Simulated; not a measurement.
# TiSi2, HSE06: a self-consistent calculation at fixed positions

Program: an electronic-structure code (development build), plane waves with its own PAW datasets. The cell is strained, with displaced atoms. It was generated, and needn't be a real material.

## Input

Lengths are in Å, energies in eV and positions fractional. Keys for the starting density, mixing and convergence are left out.

```yaml
crystal:
  lattice:
    - [-2.198789, 2.386567, 0.020516]
    - [2.167397, 0.009884, 4.430512]
    - [2.190345, 2.378743, -0.00599]
  atoms:
    - { symbol: Ti, position: [0.02457, 0.99222, 0.028106] }
    - { symbol: Si, position: [0.349254, 0.643142, 0.671566] }
    - { symbol: Si, position: [0.677186, 0.364684, 0.311866] }
kpoints:
  mp_grid: { grid: [4, 3, 4], shift: [0, 0, 0] }
magnetization:
  spin_polarized: false
scf:
  occupations: { method: gaussian, width: 0.0288 }
hamiltonian:
  pseudopotentials: { kind: paw }
  xc: hse06
basis:
  ecutwfc: 420
```

## Result

The hybrid ran on the mesh above. Its free energy and density were then corrected to a 6×4×6 mesh, by adding the change that a PBE run showed between the two meshes.

- Free energy: -3772.3207 eV per cell, -1257.4402 eV per atom (its zero depends on the PAW datasets)
- Valence electrons: 20
- k-points at the start of the run: 26
- Spin: not polarised

Electrons near each atom are the smooth valence density's integral over a sphere (radii in Å: Ti 1.40, Si 1.40). The spheres may overlap, only waves up to 11 Å⁻¹ are summed, and the values aren't ionic charges.

| Atom | Electrons |
|---|---|
| Ti 1 | 10.85 |
| Si 2 | 3.45 |
| Si 3 | 3.42 |

Long-wave Fourier components of the smooth valence density, as its integral over the cell times exp(-iG·r), in electrons:

| h k l | d, Å | Re | Im |
|---|---|---|---|
| 0 1 0 | 4.444 | 6.41 | 0.54 |
| 1 0 0 | 3.052 | 6.10 | -1.04 |
| 0 0 1 | 3.034 | 6.26 | -1.35 |
| 1 -1 0 | 3.026 | 6.47 | -1.44 |
| 0 1 1 | 3.025 | 6.33 | -0.97 |
| 1 0 1 | 2.383 | 6.24 | -1.89 |
| 0 2 0 | 2.222 | 5.24 | 0.53 |
| 1 1 0 | 2.199 | 5.59 | -0.58 |
| 1 -1 -1 | 2.194 | 5.55 | -0.18 |
| 0 1 -1 | 2.186 | 5.42 | 1.14 |
| 0 2 1 | 2.176 | 5.51 | -0.40 |
| 1 -2 0 | 2.170 | 5.31 | -1.31 |
| 1 1 1 | 2.105 | 4.69 | -1.37 |
| 1 -1 1 | 2.095 | 4.47 | -1.84 |

This state isn't known to be the ground state.
